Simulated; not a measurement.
# Tl4Hf2Be6, PBE with spin-orbit coupling: a self-consistent calculation at fixed positions

Program: an electronic-structure code (development build), plane waves with its own PAW datasets. The cell is a known structure type with other elements put in, at an estimated volume. It was generated, and needn't be a real material.

## Input

Lengths are in Å, energies in eV and positions fractional. Keys for the starting density, mixing and convergence are left out.

```yaml
crystal:
  lattice:
    - [7.099705, 0.0, 0.0]
    - [0.0, 3.379203, 0.0]
    - [-1.196765, 0.0, 9.170734]
  atoms:
    - { symbol: Tl, position: [0.06445, 0.25, 0.65805] }
    - { symbol: Tl, position: [0.93555, 0.75, 0.34195] }
    - { symbol: Tl, position: [0.74973, 0.25, 0.00293] }
    - { symbol: Tl, position: [0.25027, 0.75, 0.99707] }
    - { symbol: Hf, position: [0.4096, 0.25, 0.33423] }
    - { symbol: Hf, position: [0.5904, 0.75, 0.66577] }
    - { symbol: Be, position: [0.13036, 0.25, 0.19044] }
    - { symbol: Be, position: [0.86964, 0.75, 0.80956] }
    - { symbol: Be, position: [0.45271, 0.25, 0.78917] }
    - { symbol: Be, position: [0.54729, 0.75, 0.21083] }
    - { symbol: Be, position: [0.69076, 0.25, 0.51355] }
    - { symbol: Be, position: [0.30924, 0.75, 0.48645] }
kpoints:
  mp_grid: { grid: [3, 5, 2], shift: [0.0, 0.5, 0.0] }
magnetization:
  noncollinear: true
  spin_orbit: true
scf:
  occupations: { method: fermi_dirac }
hamiltonian:
  pseudopotentials: { kind: paw_fr }
  xc: pbe
basis:
  ecutwfc: 420
```

## Result

- Free energy: -77943.9989 eV per cell, -6495.3332 eV per atom (its zero depends on the PAW datasets)
- Energy extrapolated to zero smearing: -77943.8645 eV per cell
- Valence electrons: 116
- k-points at the start of the run: 12
- Spin: spinor wavefunctions, with every site's spin moment under 0.01 μB

Electrons near each atom are the smooth valence density's integral over a sphere (radii in Å: Tl 1.40, Hf 1.40, Be 1.31). The spheres may overlap, only waves up to 11 Å⁻¹ are summed, and the values aren't ionic charges.

| Atom | Electrons |
|---|---|
| Tl 1 | 11.32 |
| Tl 2 | 11.32 |
| Tl 3 | 11.31 |
| Tl 4 | 11.31 |
| Hf 5 | 24.37 |
| Hf 6 | 24.37 |
| Be 7 | 1.82 |
| Be 8 | 1.82 |
| Be 9 | 1.86 |
| Be 10 | 1.86 |
| Be 11 | 1.96 |
| Be 12 | 1.96 |

Long-wave Fourier components of the smooth valence density, as its integral over the cell times exp(-iG·r), in electrons:

| h k l | d, Å | Re | Im |
|---|---|---|---|
| 0 0 1 | 9.171 | -15.5 | 0.00 |
| 1 0 0 | 7.040 | -21.5 | 0.00 |
| 1 0 -1 | 5.970 | 25.3 | 0.00 |
| 1 0 1 | 5.265 | -5.16 | 0.00 |
| 0 0 2 | 4.585 | -11.1 | 0.00 |
| 1 0 -2 | 4.092 | -2.87 | 0.00 |
| 1 0 2 | 3.633 | 22.5 | 0.00 |
| 2 0 0 | 3.520 | 11.2 | 0.00 |
| 2 0 -1 | 3.438 | -65.8 | 0.00 |
| 0 1 1 | 3.171 | -18.9 | 0.00 |
| 0 1 -1 | 3.171 | 18.9 | 0.00 |
| 2 0 1 | 3.153 | 8.68 | 0.00 |
| 0 0 3 | 3.057 | 60.5 | 0.00 |
| 1 1 0 | 3.046 | -10.4 | 0.00 |

This state isn't known to be the ground state.
